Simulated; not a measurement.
# F6NaBiCs2, a composed functional: a self-consistent calculation at fixed positions

Program: an electronic-structure code (development build), plane waves with its own PAW datasets. The cell is strained, with displaced atoms. It was generated, and needn't be a real material.

## Input

Lengths are in Å, energies in eV and positions fractional. Keys for the starting density, mixing and convergence are left out.

```yaml
crystal:
  lattice:
    - [0.000912, 4.735433, 4.753428]
    - [4.577209, 0.115411, 4.638928]
    - [4.533311, 4.577035, 0.15931]
  atoms:
    - { symbol: F, position: [0.766289, 0.261704, 0.243877] }
    - { symbol: F, position: [0.239357, 0.766281, 0.264384] }
    - { symbol: F, position: [0.245548, 0.738067, 0.769163] }
    - { symbol: F, position: [0.749109, 0.248279, 0.768233] }
    - { symbol: F, position: [0.262052, 0.209469, 0.761236] }
    - { symbol: F, position: [0.773894, 0.757571, 0.218654] }
    - { symbol: Na, position: [0.497555, 0.493699, 0.52465] }
    - { symbol: Bi, position: [0.011721, 0.009643, 0.961985] }
    - { symbol: Cs, position: [0.245433, 0.229371, 0.239398] }
    - { symbol: Cs, position: [0.744599, 0.73688, 0.763083] }
kpoints:
  mp_grid: { grid: [2, 2, 2], shift: [0, 0, 0] }
magnetization:
  spin_polarized: false
scf:
  occupations: { method: fermi_dirac, width: 0.0135 }
hamiltonian:
  pseudopotentials: { kind: paw }
  xc:
    exchange: hjs_pbesol
    correlation: pbesol
    exx: { coeff: 0.348, omega: 0.153 }
basis:
  ecutwfc: 420
```

## Result

The hybrid ran on the mesh above. Its free energy and density were then corrected to a 4×4×4 mesh, by adding the change that a PBEsol run showed between the two meshes.

- Free energy: -29862.4187 eV per cell, -2986.2419 eV per atom (its zero depends on the PAW datasets)
- Valence electrons: 84
- k-points at the start of the run: 8
- Spin: not polarised

Electrons near each atom are the smooth valence density's integral over a sphere (radii in Å: F 0.96, Na 1.40, Bi 1.40, Cs 1.40). The spheres may overlap, only waves up to 11 Å⁻¹ are summed, and the values aren't ionic charges.

| Atom | Electrons |
|---|---|
| F 1 | 6.72 |
| F 2 | 6.72 |
| F 3 | 6.76 |
| F 4 | 6.76 |
| F 5 | 6.77 |
| F 6 | 6.73 |
| Na 7 | 8.34 |
| Bi 8 | 12.70 |
| Cs 9 | 6.69 |
| Cs 10 | 6.69 |

Long-wave Fourier components of the smooth valence density, as its integral over the cell times exp(-iG·r), in electrons:

| h k l | d, Å | Re | Im |
|---|---|---|---|
| 1 1 1 | 5.403 | 2.23 | 1.83 |
| 1 0 0 | 5.402 | 5.40 | -0.99 |
| 0 1 0 | 5.227 | 5.59 | -0.75 |
| 0 0 1 | 5.160 | 7.15 | 3.69 |
| 1 1 0 | 4.610 | 20.6 | -2.97 |
| 1 0 1 | 4.592 | 20.2 | -0.35 |
| 0 1 1 | 4.554 | 20.0 | 0.72 |
| 2 1 1 | 3.355 | 11.0 | 1.09 |
| 1 2 1 | 3.257 | 10.8 | -1.16 |
| 1 -1 0 | 3.250 | 10.4 | -3.78 |
| 1 0 -1 | 3.224 | 10.4 | 2.44 |
| 1 1 2 | 3.218 | 9.90 | 7.08 |
| 0 1 -1 | 3.161 | 10.1 | -0.97 |
| 2 2 1 | 2.828 | -3.69 | 0.35 |

This state isn't known to be the ground state.
